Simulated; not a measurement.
# Si2Y, a composed functional: a self-consistent calculation at fixed positions

Program: an electronic-structure code (development build), plane waves with its own PAW datasets. The cell is a known structure type with other elements put in, at an estimated volume. It was generated, and needn't be a real material.

## Input

Lengths are in Å, energies in eV and positions fractional. Keys for the starting density, mixing and convergence are left out.

```yaml
crystal:
  lattice:
    - [3.788162, 0.0, 0.0]
    - [-1.894081, 3.280647, 0.0]
    - [0.0, 0.0, 4.065104]
  atoms:
    - { symbol: Si, position: [0.3333, 0.6667, 0.5] }
    - { symbol: Si, position: [0.6666, 0.3333, 0.5] }
    - { symbol: "Y", position: [0.0, 0.0, 0.0] }
kpoints:
  mp_grid: { grid: [6, 6, 5], shift: [0.0, 0.0, 0.5] }
magnetization:
  spin_polarized: false
scf:
  occupations: { method: fermi_dirac }
  lower_state_search: "off"
hamiltonian:
  pseudopotentials: { kind: paw }
  xc: { exchange: r2scan, correlation: pbesol }
basis:
  ecutwfc: 500
```

## Result

- Free energy: -5150.5171 eV per cell, -1716.8390 eV per atom (its zero depends on the PAW datasets)
- Energy extrapolated to zero smearing: -5150.5032 eV per cell
- Valence electrons: 19
- k-points at the start of the run: 39
- Spin: not polarised

Electrons near each atom are the smooth valence density's integral over a sphere (radii in Å: Si 1.40, Y 1.40). The spheres may overlap, only waves up to 11 Å⁻¹ are summed, and the values aren't ionic charges.

| Atom | Electrons |
|---|---|
| Si 1 | 4.11 |
| Si 2 | 4.11 |
| Y 3 | 9.03 |

Long-wave Fourier components of the smooth valence density, as its integral over the cell times exp(-iG·r), in electrons:

| h k l | d, Å | Re | Im |
|---|---|---|---|
| 0 0 1 | 4.065 | 2.94 | 0.00 |
| 0 1 0 | 3.281 | 4.37 | 0.00 |
| 1 0 0 | 3.281 | 4.37 | 0.00 |
| 1 -1 0 | 3.281 | 4.37 | 0.00 |
| 0 1 1 | 2.553 | 4.87 | 0.00 |
| 0 1 -1 | 2.553 | 4.87 | 0.00 |
| 1 0 1 | 2.553 | 4.87 | 0.00 |
| 1 0 -1 | 2.553 | 4.87 | 0.00 |
| 1 -1 1 | 2.553 | 4.87 | 0.00 |
| 1 -1 -1 | 2.553 | 4.87 | 0.00 |
| 0 0 2 | 2.033 | 2.94 | 0.00 |
| 1 1 0 | 1.894 | 2.35 | 0.00 |
| 1 -2 0 | 1.894 | 2.35 | 0.00 |
| 2 -1 0 | 1.894 | 2.35 | 0.00 |

This state isn't known to be the ground state.
